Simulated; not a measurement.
# Cs2Y2Zn2Te6, r2SCAN: a self-consistent calculation at fixed positions

Program: an electronic-structure code (development build), plane waves with its own PAW datasets. The cell is strained, with displaced atoms. It was generated, and needn't be a real material.

## Input

Lengths are in Å, energies in eV and positions fractional. Keys for the starting density, mixing and convergence are left out.

```yaml
crystal:
  lattice:
    - [4.373936, -0.000417, -0.002612]
    - [2.187763, -8.312324, -0.015804]
    - [0.006913, -0.020145, -11.545101]
  atoms:
    - { symbol: Cs, position: [0.75576, 0.506852, 0.747073] }
    - { symbol: Cs, position: [0.256432, 0.478869, 0.24838] }
    - { symbol: "Y", position: [0.006821, 0.00015, 0.009326] }
    - { symbol: "Y", position: [0.9679, 0.015354, 0.51063] }
    - { symbol: Zn, position: [0.515104, 0.076206, 0.737576] }
    - { symbol: Zn, position: [0.501609, 0.912514, 0.258653] }
    - { symbol: Te, position: [0.438741, 0.249246, 0.95689] }
    - { symbol: Te, position: [0.65186, 0.753008, 0.432617] }
    - { symbol: Te, position: [0.642266, 0.750157, 0.042558] }
    - { symbol: Te, position: [0.345704, 0.262365, 0.553508] }
    - { symbol: Te, position: [0.043299, 0.865715, 0.768487] }
    - { symbol: Te, position: [0.933623, 0.131838, 0.243714] }
kpoints:
  mp_grid: { grid: [4, 2, 2], shift: [0.0, 0.0, 0.5] }
magnetization:
  spin_polarized: false
scf:
  occupations: { method: fermi_dirac, width: 0.1143 }
  lower_state_search: "off"
hamiltonian:
  pseudopotentials: { kind: paw }
  xc: r2scan
basis:
  ecutwfc: 500
```

## Result

- Free energy: -67726.2192 eV per cell, -5643.8516 eV per atom (its zero depends on the PAW datasets)
- Energy extrapolated to zero smearing: -67726.2186 eV per cell
- Valence electrons: 160
- k-points at the start of the run: 8
- Spin: not polarised

Electrons near each atom are the smooth valence density's integral over a sphere (radii in Å: Cs 1.40, Y 1.40, Zn 1.40, Te 1.40). The spheres may overlap, only waves up to 11 Å⁻¹ are summed, and the values aren't ionic charges.

| Atom | Electrons |
|---|---|
| Cs 1 | 6.69 |
| Cs 2 | 6.69 |
| Y 3 | 8.82 |
| Y 4 | 8.71 |
| Zn 5 | 11.13 |
| Zn 6 | 11.21 |
| Te 7 | 14.20 |
| Te 8 | 14.26 |
| Te 9 | 14.20 |
| Te 10 | 14.24 |
| Te 11 | 14.24 |
| Te 12 | 14.24 |

Long-wave Fourier components of the smooth valence density, as its integral over the cell times exp(-iG·r), in electrons:

| h k l | d, Å | Re | Im |
|---|---|---|---|
| 0 0 1 | 11.545 | 2.00 | -1.25 |
| 0 1 0 | 8.312 | 42.9 | -0.71 |
| 0 1 1 | 6.757 | 7.94 | 1.82 |
| 0 1 -1 | 6.734 | -5.53 | 2.43 |
| 0 0 2 | 5.772 | -0.54 | 0.90 |
| 0 1 2 | 4.749 | -17.3 | -2.18 |
| 0 1 -2 | 4.734 | -0.06 | -2.26 |
| 1 1 0 | 4.230 | -15.5 | 6.82 |
| 1 0 0 | 4.230 | -15.4 | 8.59 |
| 0 2 0 | 4.156 | -16.6 | 2.36 |
| 1 1 1 | 3.975 | -14.7 | 3.51 |
| 1 0 1 | 3.972 | 6.33 | 3.47 |
| 1 0 -1 | 3.971 | -10.2 | 2.34 |
| 1 1 -1 | 3.969 | 28.7 | 0.43 |

This state isn't known to be the ground state.
